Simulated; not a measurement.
# Sc2Mn2O6, LDA +U: a self-consistent calculation at fixed positions

Program: an electronic-structure code (development build), plane waves with its own PAW datasets. The cell is a known structure type with other elements put in, at an estimated volume. It was generated, and needn't be a real material.

## Input

Lengths are in Å, energies in eV and positions fractional. Keys for the starting density, mixing and convergence are left out.

```yaml
crystal:
  lattice:
    - [2.616755, 4.532352, 0.0]
    - [-2.616755, 4.532352, 0.0]
    - [0.0, -3.021565, 4.678246]
  atoms:
    - { symbol: Sc, position: [0.2105, 0.2105, 0.6315], spin: 0.0 }
    - { symbol: Sc, position: [0.7105, 0.7105, 0.1315], spin: 0.0 }
    - { symbol: Mn, position: [0.0, 0.0, 0.0], spin: 4.5 }
    - { symbol: Mn, position: [0.5, 0.5, 0.5], spin: -4.5 }
    - { symbol: O, position: [0.1205, 0.3997, 0.3135], spin: 0.0 }
    - { symbol: O, position: [0.7933, 0.1205, 0.3135], spin: 0.0 }
    - { symbol: O, position: [0.3997, 0.7933, 0.3135], spin: 0.0 }
    - { symbol: O, position: [0.2933, 0.8997, 0.8135], spin: 0.0 }
    - { symbol: O, position: [0.8997, 0.6205, 0.8135], spin: 0.0 }
    - { symbol: O, position: [0.6205, 0.2933, 0.8135], spin: 0.0 }
kpoints:
  mp_grid: { grid: [4, 4, 4], shift: [0.0, 0.0, 0.0] }
magnetization:
  spin_polarized: true
scf:
  occupations: { method: fermi_dirac, width: 0.0111 }
hamiltonian:
  pseudopotentials: { kind: paw }
  xc: lda
  hubbard:
    projectors: atomic
    sites: [{ species: Mn, l: d, u_eff: 3.49 }]
    double_counting: amf
basis:
  ecutwfc: 420
```

## Result

- Free energy: -15203.5879 eV per cell, -1520.3588 eV per atom (its zero depends on the PAW datasets)
- Energy extrapolated to zero smearing: -15203.5879 eV per cell
- Valence electrons: 88
- k-points at the start of the run: 36 (the crystal's symmetry wasn't imposed)
- Spin: collinear
- Total spin moment of the cell: about 0.0 μB

Electrons near each atom are the smooth valence density's integral over a sphere (radii in Å: Sc 1.40, Mn 1.40, O 0.95). The spheres may overlap, only waves up to 11 Å⁻¹ are summed, and the values aren't ionic charges. The spin moments are the program's own, from other spheres that don't overlap.

| Atom | Electrons | Spin moment, μB |
|---|---|---|
| Sc 1 | 10.05 | 0.00 |
| Sc 2 | 10.05 | 0.00 |
| Mn 3 | 14.79 | 1.48 |
| Mn 4 | 14.79 | -1.49 |
| O 5 | 5.67 | -0.01 |
| O 6 | 5.68 | -0.01 |
| O 7 | 5.67 | -0.01 |
| O 8 | 5.67 | 0.03 |
| O 9 | 5.67 | 0.01 |
| O 10 | 5.68 | 0.01 |

Long-wave Fourier components of the smooth valence density, as its integral over the cell times exp(-iG·r), in electrons:

| h k l | d, Å | Re | Im |
|---|---|---|---|
| 1 1 0 | 3.807 | 12.1 | -10.1 |
| 0 1 -1 | 3.807 | 12.2 | 10.1 |
| 1 0 -1 | 3.807 | 12.2 | 10.1 |
| 0 1 1 | 2.775 | 22.8 | 9.45 |
| 1 0 1 | 2.775 | 22.7 | 9.46 |
| 1 1 -2 | 2.775 | 23.0 | -9.45 |
| 1 -1 0 | 2.617 | 18.2 | 0.00 |
| 1 2 -1 | 2.617 | 18.3 | 0.00 |
| 2 1 -1 | 2.617 | 18.2 | 0.00 |
| 1 1 1 | 2.386 | -0.03 | 0.00 |
| 0 1 -2 | 2.386 | 0.05 | 0.01 |
| 1 0 -2 | 2.386 | -0.04 | -0.01 |
| 0 0 2 | 2.339 | 1.30 | 5.75 |
| 1 2 0 | 2.284 | 16.3 | -6.86 |

This state isn't known to be the ground state.
